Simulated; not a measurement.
# Ge2W, r2SCAN: a self-consistent calculation at fixed positions

Program: an electronic-structure code (development build), plane waves with its own PAW datasets. The cell matches entry 1533014 of the Crystallography Open Database, at 1.009 times its volume per atom.

## Input

Lengths are in Å, energies in eV and positions fractional. Keys for the starting density, mixing and convergence are left out.

```yaml
crystal:
  lattice:
    - [-1.6650409, 1.6650409, 4.10843828]
    - [1.6650409, -1.6650409, 4.10843828]
    - [1.6650409, 1.6650409, -4.10843828]
  atoms:
    - { symbol: Ge, position: [0.3333, 0.3333, 0.0] }
    - { symbol: Ge, position: [0.6667, 0.6667, 0.0] }
    - { symbol: W, position: [0.0, 0.0, 0.0] }
kpoints:
  mp_grid: { grid: [6, 6, 8], shift: [0.5, 0.5, 0.5] }
magnetization:
  spin_polarized: false
scf:
  occupations: { method: fermi_dirac }
  lower_state_search: "off"
hamiltonian:
  pseudopotentials: { kind: paw }
  xc: r2scan
basis:
  ecutwfc: 500
```

## Result

- Free energy: -19002.7116 eV per cell, -6334.2372 eV per atom (its zero depends on the PAW datasets)
- Energy extrapolated to zero smearing: -19002.6997 eV per cell
- Valence electrons: 42
- k-points at the start of the run: 84
- Spin: not polarised

Electrons near each atom are the smooth valence density's integral over a sphere (radii in Å: Ge 1.40, W 1.40). The spheres may overlap, only waves up to 11 Å⁻¹ are summed, and the values aren't ionic charges.

| Atom | Electrons |
|---|---|
| Ge 1 | 13.31 |
| Ge 2 | 13.31 |
| W 3 | 12.55 |

Long-wave Fourier components of the smooth valence density, as its integral over the cell times exp(-iG·r), in electrons:

| h k l | d, Å | Re | Im |
|---|---|---|---|
| 1 1 -1 | 4.108 | -1.47 | 0.00 |
| 0 1 0 | 3.086 | -2.22 | 0.00 |
| 0 1 -1 | 3.086 | -2.22 | 0.00 |
| 1 0 0 | 3.086 | -2.22 | 0.00 |
| 1 0 -1 | 3.086 | -2.22 | 0.00 |
| 0 0 1 | 2.355 | 21.8 | 0.00 |
| 1 -1 0 | 2.355 | 21.8 | 0.00 |
| 1 2 -2 | 2.115 | 19.5 | 0.00 |
| 1 2 -1 | 2.115 | 19.5 | 0.00 |
| 2 1 -2 | 2.115 | 19.5 | 0.00 |
| 2 1 -1 | 2.115 | 19.5 | 0.00 |
| 2 2 -2 | 2.054 | -3.50 | 0.00 |
| 0 2 -1 | 2.043 | -3.39 | 0.00 |
| 1 1 0 | 2.043 | -3.39 | 0.00 |

This state isn't known to be the ground state.
